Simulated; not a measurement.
# OsSb, PBE: a self-consistent calculation at fixed positions

Program: an electronic-structure code (development build), plane waves with its own PAW datasets. The cell is a known structure type with other elements put in, then strained and with its atoms displaced. It was generated, and needn't be a real material.

## Input

Lengths are in Å, energies in eV and positions fractional. Keys for the starting density, mixing and convergence are left out.

```yaml
crystal:
  lattice:
    - [-0.070148, 2.700448, 2.75378]
    - [2.814767, -0.072183, 2.755815]
    - [2.736114, 2.62383, 0.00647]
  atoms:
    - { symbol: Os, position: [0.007612, 0.005268, 0.003092] }
    - { symbol: Sb, position: [0.496148, 0.48534, 0.504169] }
kpoints:
  mp_grid: { grid: [6, 6, 6], shift: [0.5, 0.0, 0.0] }
magnetization:
  spin_polarized: false
scf:
  occupations: { method: fermi_dirac }
  lower_state_search: "off"
hamiltonian:
  pseudopotentials: { kind: paw }
  xc: pbe
basis:
  ecutwfc: 420
```

## Result

- Free energy: -17867.0013 eV per cell, -8933.5007 eV per atom (its zero depends on the PAW datasets)
- Energy extrapolated to zero smearing: -17866.9484 eV per cell
- Valence electrons: 31
- k-points at the start of the run: 108
- Spin: not polarised

Electrons near each atom are the smooth valence density's integral over a sphere (radii in Å: Os 1.40, Sb 1.40). The spheres may overlap, only waves up to 11 Å⁻¹ are summed, and the values aren't ionic charges.

| Atom | Electrons |
|---|---|
| Os 1 | 14.79 |
| Sb 2 | 13.24 |

Long-wave Fourier components of the smooth valence density, as its integral over the cell times exp(-iG·r), in electrons:

| h k l | d, Å | Re | Im |
|---|---|---|---|
| 0 1 0 | 3.236 | 0.45 | -1.22 |
| 1 0 0 | 3.233 | 0.42 | -0.71 |
| 1 1 1 | 3.125 | 0.36 | -1.82 |
| 0 0 1 | 3.115 | 0.36 | 0.06 |
| 0 1 1 | 2.807 | 16.7 | 0.10 |
| 1 1 0 | 2.752 | 16.3 | 0.27 |
| 1 0 1 | 2.695 | 16.0 | -0.56 |
| 1 -1 0 | 1.999 | 10.9 | -0.47 |
| 1 2 1 | 1.968 | 10.6 | 0.38 |
| 1 0 -1 | 1.962 | 10.7 | 0.15 |
| 2 1 1 | 1.927 | 10.3 | -0.07 |
| 0 1 -1 | 1.924 | 10.3 | 0.59 |
| 1 1 2 | 1.894 | 10.1 | -0.21 |
| 0 2 1 | 1.711 | -1.09 | -1.07 |

This state isn't known to be the ground state.
